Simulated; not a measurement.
# O4Sc2Gd2, PBE: a self-consistent calculation at fixed positions

Program: an electronic-structure code (development build), plane waves with its own PAW datasets. The cell is a known structure type with other elements put in, at an estimated volume. It was generated, and needn't be a real material.

## Input

Lengths are in Å, energies in eV and positions fractional. Keys for the starting density, mixing and convergence are left out.

```yaml
crystal:
  lattice:
    - [3.07202, 0.0, 0.0]
    - [-1.53601, 2.660448, 0.0]
    - [0.0, 0.0, 12.082081]
  atoms:
    - { symbol: O, position: [0.3333, 0.6667, 0.0837] }
    - { symbol: O, position: [0.6666, 0.3333, 0.5837] }
    - { symbol: O, position: [0.3333, 0.6667, 0.4163] }
    - { symbol: O, position: [0.6667, 0.3334, 0.9163] }
    - { symbol: Sc, position: [0.0, 0.0, 0.0] }
    - { symbol: Sc, position: [0.0, 0.0, 0.5] }
    - { symbol: Gd, position: [0.6667, 0.3333, 0.25] }
    - { symbol: Gd, position: [0.3334, 0.6667, 0.75] }
kpoints:
  mp_grid: { grid: [7, 7, 2], shift: [0.0, 0.0, 0.5] }
magnetization:
  spin_polarized: false
scf:
  occupations: { method: fermi_dirac }
  lower_state_search: "off"
hamiltonian:
  pseudopotentials: { kind: paw }
  xc: pbe
total_charge: -1
basis:
  ecutwfc: 420
```

## Result

- Free energy: -25187.2623 eV per cell, -3148.4078 eV per atom (its zero depends on the PAW datasets)
- Energy extrapolated to zero smearing: -25186.6690 eV per cell
- Valence electrons: 83
- k-points at the start of the run: 49
- Spin: not polarised

Electrons near each atom are the smooth valence density's integral over a sphere (radii in Å: O 0.95, Sc 1.40, Gd 1.40). The spheres may overlap, only waves up to 11 Å⁻¹ are summed, and the values aren't ionic charges.

| Atom | Electrons |
|---|---|
| O 1 | 5.80 |
| O 2 | 5.80 |
| O 3 | 5.80 |
| O 4 | 5.80 |
| Sc 5 | 10.72 |
| Sc 6 | 10.72 |
| Gd 7 | 16.31 |
| Gd 8 | 16.31 |

Long-wave Fourier components of the smooth valence density, as its integral over the cell times exp(-iG·r), in electrons:

| h k l | d, Å | Re | Im |
|---|---|---|---|
| 0 0 2 | 6.041 | -1.24 | 0.00 |
| 0 0 4 | 3.021 | 25.5 | 0.00 |
| 0 1 0 | 2.660 | -6.13 | 0.00 |
| 1 0 0 | 2.660 | -6.14 | 0.00 |
| 1 -1 0 | 2.660 | -6.14 | 0.00 |
| 0 1 1 | 2.598 | -8.89 | 0.00 |
| 0 1 -1 | 2.598 | 8.89 | 0.00 |
| 1 0 1 | 2.598 | 8.89 | -0.01 |
| 1 0 -1 | 2.598 | -8.88 | 0.01 |
| 1 -1 1 | 2.598 | -8.89 | 0.01 |
| 1 -1 -1 | 2.598 | 8.89 | -0.01 |
| 0 1 2 | 2.435 | 15.2 | 0.00 |
| 0 1 -2 | 2.435 | 15.2 | 0.00 |
| 1 0 2 | 2.435 | 15.2 | 0.00 |

This state isn't known to be the ground state.
